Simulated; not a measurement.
# K4H4O4, a composed functional: a self-consistent calculation at fixed positions

Program: an electronic-structure code (development build), plane waves with its own PAW datasets. The cell is a slab in vacuum. It was generated, and needn't be a real material.

## Input

Lengths are in Å, energies in eV and positions fractional. Keys for the starting density, mixing and convergence are left out.

```yaml
crystal:
  lattice:
    - [7.116611, 0.0, 0.0]
    - [2.59792, 7.415285, 0.0]
    - [0.0, 0.0, 15.985994]
  atoms:
    - { symbol: K, position: [0.514736, 0.009736, 0.165934] }
    - { symbol: K, position: [0.356112, 0.422844, 0.057631] }
    - { symbol: K, position: [0.016509, 0.903367, 0.146925] }
    - { symbol: K, position: [0.85147, 0.535419, 0.061778] }
    - { symbol: H, position: [0.76941, 0.247239, 0.049095] }
    - { symbol: H, position: [0.016957, 0.211588, 0.113378] }
    - { symbol: H, position: [0.438696, 0.747454, 0.064438] }
    - { symbol: H, position: [0.521246, 0.703559, 0.196018] }
    - { symbol: O, position: [0.719019, 0.182603, 0.097753] }
    - { symbol: O, position: [0.133373, 0.264118, 0.121991] }
    - { symbol: O, position: [0.805571, 0.738337, 0.201005] }
    - { symbol: O, position: [0.386396, 0.640223, 0.19192] }
kpoints:
  mp_grid: { grid: [3, 3, 1], shift: [0.0, 0.5, 0.0] }
magnetization:
  spin_polarized: false
scf:
  occupations: { method: fermi_dirac, width: 0.0177 }
  lower_state_search: "off"
hamiltonian:
  pseudopotentials: { kind: paw }
  xc: { exchange: { rpw86: 0.82, rpbe: 0.18 }, correlation: lda }
basis:
  ecutwfc: 420
```

## Result

- Free energy: -8680.9308 eV per cell, -723.4109 eV per atom (its zero depends on the PAW datasets)
- Energy extrapolated to zero smearing: -8680.9124 eV per cell
- Valence electrons: 64
- k-points at the start of the run: 5
- Spin: not polarised

Electrons near each atom are the smooth valence density's integral over a sphere (radii in Å: K 1.40, H 0.66, O 0.95). The spheres may overlap, only waves up to 11 Å⁻¹ are summed, and the values aren't ionic charges.

| Atom | Electrons |
|---|---|
| K 1 | 7.87 |
| K 2 | 7.85 |
| K 3 | 7.88 |
| K 4 | 7.85 |
| H 5 | 0.90 |
| H 6 | 0.90 |
| H 7 | 0.54 |
| H 8 | 0.64 |
| O 9 | 5.70 |
| O 10 | 5.69 |
| O 11 | 5.39 |
| O 12 | 5.44 |

Long-wave Fourier components of the smooth valence density, as its integral over the cell times exp(-iG·r), in electrons:

| h k l | d, Å | Re | Im |
|---|---|---|---|
| 0 0 1 | 15.986 | 41.8 | -42.3 |
| 0 0 2 | 7.993 | -0.79 | -47.4 |
| 0 1 0 | 7.415 | -2.61 | 1.30 |
| 0 1 1 | 6.727 | 0.28 | -8.19 |
| 0 1 -1 | 6.727 | -10.6 | -1.73 |
| 1 0 0 | 6.716 | -0.64 | 3.64 |
| 1 0 1 | 6.192 | 3.26 | 3.22 |
| 1 0 -1 | 6.192 | -1.38 | 1.12 |
| 1 1 0 | 6.077 | -3.55 | 5.00 |
| 1 1 1 | 5.681 | 1.44 | 6.25 |
| 1 1 -1 | 5.681 | -4.58 | 0.77 |
| 0 1 2 | 5.436 | -12.7 | -14.8 |
| 0 1 -2 | 5.436 | -8.39 | -11.0 |
| 0 0 3 | 5.329 | -22.9 | -21.3 |

This state isn't known to be the ground state.
